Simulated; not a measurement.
# Ti2CdS4, PBE with spin-orbit coupling: a self-consistent calculation at fixed positions

Program: an electronic-structure code (development build), plane waves with its own PAW datasets. The cell is a known structure type with other elements put in, at an estimated volume. It was generated, and needn't be a real material.

## Input

Lengths are in Å, energies in eV and positions fractional. Keys for the starting density, mixing and convergence are left out.

```yaml
crystal:
  lattice:
    - [0.0, 5.43204065, 0.0]
    - [5.43204065, 0.0, 0.0]
    - [2.71602082, 2.71602082, -4.90695665]
  atoms:
    - { symbol: Ti, position: [0.5, 0.5, 0.0], spin: 1, spin_axis: [0.0, 1.0, 0.0] }
    - { symbol: Ti, position: [0.75, 0.25, 0.5], spin: 1, spin_axis: [0.0, 1.0, 0.0] }
    - { symbol: Cd, position: [0.0, 0.0, 0.0] }
    - { symbol: S, position: [0.4, 0.41, 0.72] }
    - { symbol: S, position: [0.59, 0.12, 0.28] }
    - { symbol: S, position: [0.88, 0.87, 0.72] }
    - { symbol: S, position: [0.13, 0.6, 0.28] }
kpoints:
  mp_grid: { grid: [4, 4, 4], shift: [0.0, 0.0, 0.0] }
magnetization:
  noncollinear: true
  spin_orbit: true
scf:
  occupations: { method: fermi_dirac }
hamiltonian:
  pseudopotentials: { kind: paw_fr }
  xc: pbe
basis:
  ecutwfc: 420
```

## Result

- Free energy: -16870.6695 eV per cell, -2410.0956 eV per atom (its zero depends on the PAW datasets)
- Energy extrapolated to zero smearing: -16870.5764 eV per cell
- Valence electrons: 68
- k-points at the start of the run: 40
- Spin: spinor wavefunctions
- Total spin moment of the cell: about (0.0, 1.5, 0.0) μB

Electrons near each atom are the smooth valence density's integral over a sphere (radii in Å: Ti 1.40, Cd 1.40, S 1.32). The spheres may overlap, only waves up to 11 Å⁻¹ are summed, and the values aren't ionic charges. The spin moments are the program's own, under a smooth weight round each atom that overlaps its neighbours', so an atom can show some of a neighbour's spin and they needn't add up to the total.

| Atom | Electrons | Spin moment (x, y, z), μB |
|---|---|---|
| Ti 1 | 11.31 | 0.00, 0.53, 0.00 |
| Ti 2 | 11.43 | 0.00, 0.49, 0.00 |
| Cd 3 | 18.89 | 0.00, 0.02, 0.00 |
| S 4 | 5.55 | 0.00, 0.02, 0.00 |
| S 5 | 5.55 | 0.00, 0.02, 0.00 |
| S 6 | 5.55 | 0.00, 0.02, 0.00 |
| S 7 | 5.55 | 0.00, 0.02, 0.00 |

Long-wave Fourier components of the smooth valence density, as its integral over the cell times exp(-iG·r), in electrons:

| h k l | d, Å | Re | Im |
|---|---|---|---|
| 0 0 1 | 4.907 | 13.5 | 0.00 |
| 0 1 1 | 4.753 | 6.13 | 9.07 |
| 1 0 1 | 4.753 | 6.13 | -9.07 |
| 0 1 0 | 4.753 | 6.13 | -9.07 |
| 1 0 0 | 4.753 | 6.13 | 9.07 |
| 1 -1 0 | 3.841 | 15.4 | 0.00 |
| 1 1 1 | 3.841 | 15.4 | 0.00 |
| 1 1 2 | 3.025 | 28.1 | -10.6 |
| 1 -1 1 | 3.025 | 28.1 | 10.6 |
| 1 -1 -1 | 3.025 | 28.1 | -10.6 |
| 1 1 0 | 3.025 | 28.1 | 10.6 |
| 0 1 2 | 2.802 | 6.70 | -7.04 |
| 1 0 2 | 2.802 | 6.70 | 7.04 |
| 0 1 -1 | 2.802 | 6.70 | 7.04 |

This state isn't known to be the ground state.
